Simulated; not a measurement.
# SmBPd3, PBE: a self-consistent calculation at fixed positions

Program: an electronic-structure code (development build), plane waves with its own PAW datasets. The cell is strained, with displaced atoms. It was generated, and needn't be a real material.

## Input

Lengths are in Å, energies in eV and positions fractional. Keys for the starting density, mixing and convergence are left out.

```yaml
crystal:
  lattice:
    - [3.980572, -0.007599, -0.058913]
    - [-0.007599, 4.153759, -0.066197]
    - [-0.058913, -0.066197, 4.137121]
  atoms:
    - { symbol: Sm, position: [0.002884, 0.995304, 0.995147] }
    - { symbol: B, position: [0.494038, 0.492384, 0.4958] }
    - { symbol: Pd, position: [0.997825, 0.502368, 0.494628] }
    - { symbol: Pd, position: [0.500161, 0.995969, 0.507086] }
    - { symbol: Pd, position: [0.498508, 0.504309, 0.999313] }
kpoints:
  mp_grid: { grid: [5, 4, 4], shift: [0.5, 0.0, 0.5] }
magnetization:
  spin_polarized: false
scf:
  occupations: { method: fermi_dirac }
  lower_state_search: "off"
hamiltonian:
  pseudopotentials: { kind: paw }
  xc: pbe
basis:
  ecutwfc: 420
```

## Result

- Free energy: -29315.8632 eV per cell, -5863.1726 eV per atom (its zero depends on the PAW datasets)
- Energy extrapolated to zero smearing: -29315.4636 eV per cell
- Valence electrons: 73
- k-points at the start of the run: 40
- Spin: not polarised

Electrons near each atom are the smooth valence density's integral over a sphere (radii in Å: Sm 1.40, B 1.15, Pd 1.40). The spheres may overlap, only waves up to 11 Å⁻¹ are summed, and the values aren't ionic charges.

| Atom | Electrons |
|---|---|
| Sm 1 | 13.97 |
| B 2 | 3.63 |
| Pd 3 | 17.87 |
| Pd 4 | 17.77 |
| Pd 5 | 17.77 |

Long-wave Fourier components of the smooth valence density, as its integral over the cell times exp(-iG·r), in electrons:

| h k l | d, Å | Re | Im |
|---|---|---|---|
| 0 1 0 | 4.152 | -4.94 | 1.19 |
| 0 0 1 | 4.134 | -4.91 | 0.50 |
| 1 0 0 | 3.979 | -4.89 | -0.20 |
| 0 1 -1 | 2.978 | -1.60 | -0.99 |
| 1 0 -1 | 2.910 | -1.65 | 0.27 |
| 0 1 1 | 2.884 | -1.69 | 1.30 |
| 1 -1 0 | 2.879 | -1.66 | -0.03 |
| 1 1 0 | 2.867 | -1.66 | -0.24 |
| 1 0 1 | 2.826 | -1.68 | -1.00 |
| 1 1 -1 | 2.405 | 34.0 | -0.07 |
| 1 -1 1 | 2.364 | 33.3 | 0.17 |
| 1 -1 -1 | 2.361 | 33.3 | -0.06 |
| 1 1 1 | 2.310 | 32.5 | 0.15 |
| 0 2 0 | 2.076 | 29.3 | 0.12 |

This state isn't known to be the ground state.
